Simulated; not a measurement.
# P2Y2, B3LYP: a self-consistent calculation at fixed positions

Program: an electronic-structure code (development build), plane waves with its own PAW datasets. The cell is strained, with displaced atoms. It was generated, and needn't be a real material.

## Input

Lengths are in Å, energies in eV and positions fractional. Keys for the starting density, mixing and convergence are left out.

```yaml
crystal:
  lattice:
    - [-5.762355, 2.883136, 2.881692]
    - [2.881841, -7.0e-06, 2.883026]
    - [2.881271, 2.882759, 0.000564]
  atoms:
    - { symbol: P, position: [0.023231, 0.94444, 0.013295] }
    - { symbol: P, position: [0.539623, 0.529022, 0.461151] }
    - { symbol: "Y", position: [0.278517, 0.79739, 0.743767] }
    - { symbol: "Y", position: [0.769592, 0.213243, 0.293228] }
kpoints:
  mp_grid: { grid: [2, 3, 3], shift: [0, 0, 0] }
magnetization:
  spin_polarized: false
scf:
  occupations: { method: cold, width: 0.0852 }
hamiltonian:
  pseudopotentials: { kind: paw }
  xc: b3lyp
basis:
  ecutwfc: 420
```

## Result

The hybrid ran on the mesh above. Its free energy and density were then corrected to a 3×5×5 mesh, by adding the change that a BLYP run showed between the two meshes.

- Free energy: -9247.5585 eV per cell, -2311.8896 eV per atom (its zero depends on the PAW datasets)
- Valence electrons: 32
- k-points at the start of the run: 10
- Spin: not polarised

Electrons near each atom are the smooth valence density's integral over a sphere (radii in Å: P 1.39, Y 1.40). The spheres may overlap, only waves up to 11 Å⁻¹ are summed, and the values aren't ionic charges.

| Atom | Electrons |
|---|---|
| P 1 | 4.66 |
| P 2 | 4.71 |
| Y 3 | 8.78 |
| Y 4 | 8.84 |

Long-wave Fourier components of the smooth valence density, as its integral over the cell times exp(-iG·r), in electrons:

| h k l | d, Å | Re | Im |
|---|---|---|---|
| 1 0 0 | 6.656 | -0.40 | 0.51 |
| 0 1 0 | 3.477 | 3.08 | 1.24 |
| 0 0 1 | 3.476 | -1.82 | -0.64 |
| 1 -1 -1 | 3.476 | -1.09 | -0.26 |
| 1 -1 0 | 3.329 | -6.87 | 0.05 |
| 0 1 1 | 3.329 | -6.87 | 2.53 |
| 2 0 0 | 3.328 | -6.81 | 1.66 |
| 1 0 -1 | 3.328 | -7.07 | -0.90 |
| 1 0 1 | 2.883 | 12.9 | -2.99 |
| 1 1 0 | 2.883 | 12.6 | -2.13 |
| 2 -1 -1 | 2.881 | 12.7 | -3.39 |
| 1 1 1 | 2.646 | 1.19 | 0.05 |
| 2 -1 0 | 2.645 | -2.04 | 0.09 |
| 2 0 -1 | 2.644 | 2.18 | 0.26 |

This state isn't known to be the ground state.
